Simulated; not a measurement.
# Se2, PBE: a self-consistent calculation at fixed positions

Program: an electronic-structure code (development build), plane waves with its own PAW datasets. The system is an isolated atom, molecule or cluster in a periodic box.

## Input

Lengths are in Å, energies in eV and positions fractional. Keys for the starting density, mixing and convergence are left out.

```yaml
crystal:
  lattice:
    - [9.23997, 0.0, 0.0]
    - [0.0, 8.016738, 0.0]
    - [0.0, 0.0, 9.722112]
  atoms:
    - { symbol: Se, position: [0.456703, 0.770118, 0.036822] }
    - { symbol: Se, position: [0.237521, 0.960552, 0.055342] }
kpoints:
  mp_grid: { grid: [1, 1, 1], shift: [0.0, 0.0, 0.0] }
magnetization:
  spin_polarized: false
scf:
  occupations: { method: fermi_dirac }
  lower_state_search: "off"
hamiltonian:
  pseudopotentials: { kind: paw }
  xc: pbe
basis:
  ecutwfc: 420
```

## Result

- Free energy: -10935.9644 eV per cell, -5467.9822 eV per atom (its zero depends on the PAW datasets)
- Energy extrapolated to zero smearing: -10935.8258 eV per cell
- Valence electrons: 32
- k-points at the start of the run: 1
- Spin: not polarised

Electrons near each atom are the smooth valence density's integral over a sphere (radii in Å: Se 1.40). The spheres may overlap, only waves up to 11 Å⁻¹ are summed, and the values aren't ionic charges.

| Atom | Electrons |
|---|---|
| Se 1 | 14.58 |
| Se 2 | 14.58 |

Long-wave Fourier components of the smooth valence density, as its integral over the cell times exp(-iG·r), in electrons:

| h k l | d, Å | Re | Im |
|---|---|---|---|
| 0 0 1 | 9.722 | 29.2 | -8.70 |
| 1 0 0 | 9.240 | -13.5 | -19.3 |
| 0 1 0 | 8.017 | 16.4 | 18.6 |
| 1 0 1 | 6.698 | -18.4 | -14.6 |
| 1 0 -1 | 6.698 | -6.76 | -20.3 |
| 0 1 1 | 6.185 | 19.3 | 12.0 |
| 0 1 -1 | 6.185 | 10.4 | 22.3 |
| 1 1 0 | 6.055 | 6.63 | -27.6 |
| 1 -1 0 | 6.055 | -8.11 | -0.93 |
| 1 1 1 | 5.140 | -1.46 | -27.3 |
| 1 1 -1 | 5.140 | 13.6 | -23.4 |
| 1 -1 1 | 5.140 | -9.18 | 1.62 |
| 1 -1 -1 | 5.140 | -5.77 | -2.47 |
| 0 0 2 | 4.861 | 22.3 | -14.6 |

This state isn't known to be the ground state.
